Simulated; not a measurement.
# LiRuN2, PBE: a self-consistent calculation at fixed positions

Program: an electronic-structure code (development build), plane waves with its own PAW datasets. The cell is a known structure type with other elements put in, then strained and with its atoms displaced. It was generated, and needn't be a real material.

## Input

Lengths are in Å, energies in eV and positions fractional. Keys for the starting density, mixing and convergence are left out.

```yaml
crystal:
  lattice:
    - [1.381541, 2.525623, 0.028304]
    - [-1.434664, 2.556294, 0.030217]
    - [0.014525, -1.637765, 4.850699]
  atoms:
    - { symbol: Li, position: [0.484375, 0.498753, 0.523868] }
    - { symbol: Ru, position: [0.038012, 0.998504, 0.021148] }
    - { symbol: "N", position: [0.239805, 0.220716, 0.74562] }
    - { symbol: "N", position: [0.751501, 0.767922, 0.223012] }
kpoints:
  mp_grid: { grid: [7, 7, 4], shift: [0.0, 0.5, 0.0] }
magnetization:
  spin_polarized: false
scf:
  occupations: { method: fermi_dirac }
  lower_state_search: "off"
hamiltonian:
  pseudopotentials: { kind: paw }
  xc: pbe
basis:
  ecutwfc: 420
```

## Result

- Free energy: -6850.3134 eV per cell, -1712.5783 eV per atom (its zero depends on the PAW datasets)
- Energy extrapolated to zero smearing: -6850.2696 eV per cell
- Valence electrons: 29
- k-points at the start of the run: 99
- Spin: not polarised

Electrons near each atom are the smooth valence density's integral over a sphere (radii in Å: Li 1.40, Ru 1.40, N 1.02). The spheres may overlap, only waves up to 11 Å⁻¹ are summed, and the values aren't ionic charges.

| Atom | Electrons |
|---|---|
| Li 1 | 3.82 |
| Ru 2 | 16.11 |
| N 3 | 4.84 |
| N 4 | 5.13 |

Long-wave Fourier components of the smooth valence density, as its integral over the cell times exp(-iG·r), in electrons:

| h k l | d, Å | Re | Im |
|---|---|---|---|
| 0 0 1 | 4.869 | 10.9 | -1.26 |
| 1 1 -1 | 2.493 | 4.77 | -1.16 |
| 0 1 0 | 2.455 | 6.91 | 0.10 |
| 0 0 2 | 2.435 | 3.66 | -3.63 |
| 1 1 0 | 2.416 | 3.68 | -1.92 |
| 1 0 0 | 2.411 | 5.93 | -1.97 |
| 0 1 -1 | 2.344 | 3.71 | 1.67 |
| 1 0 -1 | 2.308 | 3.56 | 0.04 |
| 0 1 1 | 2.066 | 11.8 | -0.37 |
| 1 1 -2 | 2.063 | 11.5 | 0.24 |
| 1 0 1 | 2.039 | 11.2 | -1.70 |
| 1 1 1 | 1.939 | 4.13 | -1.78 |
| 0 1 -2 | 1.882 | 2.60 | 1.10 |
| 1 0 -2 | 1.864 | 3.16 | -0.36 |

This state isn't known to be the ground state.
